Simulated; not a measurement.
# B8Mo2Th2, a composed functional: a self-consistent calculation at fixed positions

Program: an electronic-structure code (development build), plane waves with its own PAW datasets. The cell is strained, with displaced atoms. It was generated, and needn't be a real material.

## Input

Lengths are in Å, energies in eV and positions fractional. Keys for the starting density, mixing and convergence are left out.

```yaml
crystal:
  lattice:
    - [3.685892, 4.744621, 0.082885]
    - [3.708828, -4.762387, -0.093235]
    - [0.005217, -0.068767, -3.721935]
  atoms:
    - { symbol: B, position: [0.358926, 0.384145, 0.487082] }
    - { symbol: B, position: [0.599033, 0.617952, 0.490548] }
    - { symbol: Mo, position: [0.178907, 0.201525, 0.029669] }
    - { symbol: Mo, position: [0.812482, 0.839918, 0.000809] }
    - { symbol: B, position: [0.076808, 0.872251, 0.47328] }
    - { symbol: B, position: [0.909405, 0.093089, 0.515903] }
    - { symbol: B, position: [0.398521, 0.046112, 0.448146] }
    - { symbol: B, position: [0.630275, 0.925119, 0.479963] }
    - { symbol: B, position: [0.099265, 0.369833, 0.452158] }
    - { symbol: B, position: [0.927243, 0.582067, 0.478741] }
    - { symbol: Th, position: [0.319971, 0.699365, 0.932659] }
    - { symbol: Th, position: [0.707843, 0.244274, 0.113976] }
kpoints:
  mp_grid: { grid: [3, 3, 5], shift: [0.5, 0.0, 0.5] }
magnetization:
  spin_polarized: false
scf:
  occupations: { method: fermi_dirac, width: 0.0888 }
  lower_state_search: "off"
hamiltonian:
  pseudopotentials: { kind: paw }
  xc: { exchange: rpw86, correlation: lda }
basis:
  ecutwfc: 420
```

## Result

- Free energy: -38256.2342 eV per cell, -3188.0195 eV per atom (its zero depends on the PAW datasets)
- Energy extrapolated to zero smearing: -38256.1746 eV per cell
- Valence electrons: 76
- k-points at the start of the run: 23
- Spin: not polarised

Electrons near each atom are the smooth valence density's integral over a sphere (radii in Å: B 1.15, Mo 1.40, Th 1.40). The spheres may overlap, only waves up to 11 Å⁻¹ are summed, and the values aren't ionic charges.

| Atom | Electrons |
|---|---|
| B 1 | 3.56 |
| B 2 | 3.22 |
| Mo 3 | 13.23 |
| Mo 4 | 13.17 |
| B 5 | 3.22 |
| B 6 | 3.63 |
| B 7 | 3.26 |
| B 8 | 3.70 |
| B 9 | 3.77 |
| B 10 | 3.09 |
| Th 11 | 8.92 |
| Th 12 | 9.19 |

Long-wave Fourier components of the smooth valence density, as its integral over the cell times exp(-iG·r), in electrons:

| h k l | d, Å | Re | Im |
|---|---|---|---|
| 0 1 0 | 5.849 | 8.31 | -1.48 |
| 1 0 0 | 5.822 | 4.84 | 0.51 |
| 1 -1 0 | 4.751 | 11.2 | 8.24 |
| 0 0 1 | 3.720 | 13.2 | -5.43 |
| 1 1 0 | 3.697 | -4.65 | 2.67 |
| 0 1 1 | 3.175 | -0.93 | -1.75 |
| 1 0 -1 | 3.164 | 0.81 | 0.76 |
| 1 0 1 | 3.106 | 5.73 | -0.59 |
| 0 1 -1 | 3.104 | 11.2 | 0.70 |
| 1 -1 -1 | 2.983 | 9.91 | 3.09 |
| 0 2 0 | 2.925 | -12.6 | 0.79 |
| 1 -2 0 | 2.917 | 5.91 | 0.26 |
| 2 0 0 | 2.911 | -12.3 | 0.30 |
| 2 -1 0 | 2.906 | 8.12 | -1.34 |

This state isn't known to be the ground state.
